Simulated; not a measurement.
# K2Cl2B2F8, a composed functional: a self-consistent calculation at fixed positions

Program: an electronic-structure code (development build), plane waves with its own PAW datasets. The cell is a known structure type with other elements put in, at an estimated volume, with no exact symmetry. It was generated, and needn't be a real material.

## Input

Lengths are in Å, energies in eV and positions fractional. Keys for the starting density, mixing and convergence are left out.

```yaml
crystal:
  lattice:
    - [5.27338102, -0.05903214, -0.12755304]
    - [-0.10558797, 9.44412796, -0.00290186]
    - [-0.11550007, -0.00146958, 4.55800227]
  atoms:
    - { symbol: K, position: [2.0e-05, 0.702489, 0.982552] }
    - { symbol: K, position: [0.498937, 0.299432, 0.476191] }
    - { symbol: Cl, position: [0.496993, 0.521128, 0.989269] }
    - { symbol: Cl, position: [0.002995, 0.48089, 0.485671] }
    - { symbol: B, position: [0.49771, 0.867924, 0.402983] }
    - { symbol: B, position: [0.998477, 0.133251, 0.901383] }
    - { symbol: F, position: [0.496774, 0.857809, 0.105362] }
    - { symbol: F, position: [0.996896, 0.143589, 0.604191] }
    - { symbol: F, position: [0.280656, 0.797372, 0.47284] }
    - { symbol: F, position: [0.221309, 0.200914, 0.964643] }
    - { symbol: F, position: [0.720725, 0.798707, 0.468065] }
    - { symbol: F, position: [0.776371, 0.199326, 0.96477] }
    - { symbol: F, position: [0.498421, 0.008214, 0.480184] }
    - { symbol: F, position: [0.004467, 0.990906, 0.975216] }
kpoints:
  mp_grid: { grid: [4, 2, 4], shift: [0.0, 0.0, 0.5] }
magnetization:
  spin_polarized: false
scf:
  occupations: { method: fermi_dirac }
  lower_state_search: "off"
hamiltonian:
  pseudopotentials: { kind: paw }
  xc: { exchange: r2scan, correlation: pbesol }
basis:
  ecutwfc: 500
```

## Result

- Free energy: -12080.4203 eV per cell, -862.8872 eV per atom (its zero depends on the PAW datasets)
- Energy extrapolated to zero smearing: -12080.2249 eV per cell
- Valence electrons: 94
- k-points at the start of the run: 16
- Spin: not polarised

Electrons near each atom are the smooth valence density's integral over a sphere (radii in Å: K 1.40, Cl 1.28, B 1.15, F 0.96). The spheres may overlap, only waves up to 11 Å⁻¹ are summed, and the values aren't ionic charges.

| Atom | Electrons |
|---|---|
| K 1 | 7.82 |
| K 2 | 7.82 |
| Cl 3 | 5.99 |
| Cl 4 | 5.99 |
| B 5 | 6.73 |
| B 6 | 6.74 |
| F 7 | 6.87 |
| F 8 | 6.87 |
| F 9 | 6.90 |
| F 10 | 6.91 |
| F 11 | 6.87 |
| F 12 | 6.88 |
| F 13 | 6.86 |
| F 14 | 6.85 |

Long-wave Fourier components of the smooth valence density, as its integral over the cell times exp(-iG·r), in electrons:

| h k l | d, Å | Re | Im |
|---|---|---|---|
| 0 1 0 | 9.442 | 16.3 | 0.15 |
| 1 0 0 | 5.268 | -0.20 | -0.49 |
| 0 2 0 | 4.721 | -12.3 | -0.14 |
| 1 -1 0 | 4.645 | -0.25 | 4.86 |
| 1 1 0 | 4.557 | 0.20 | -4.71 |
| 0 0 1 | 4.554 | -0.12 | 0.24 |
| 0 1 -1 | 4.104 | -10.2 | -4.15 |
| 0 1 1 | 4.099 | 10.5 | -3.15 |
| 1 -2 0 | 3.555 | -0.34 | 19.6 |
| 1 0 -1 | 3.533 | 11.7 | -12.3 |
| 1 2 0 | 3.477 | 0.31 | -19.8 |
| 1 0 1 | 3.364 | 11.4 | 11.6 |
| 1 -1 -1 | 3.324 | 12.9 | -7.68 |
| 1 1 -1 | 3.294 | 12.4 | -7.43 |

This state isn't known to be the ground state.
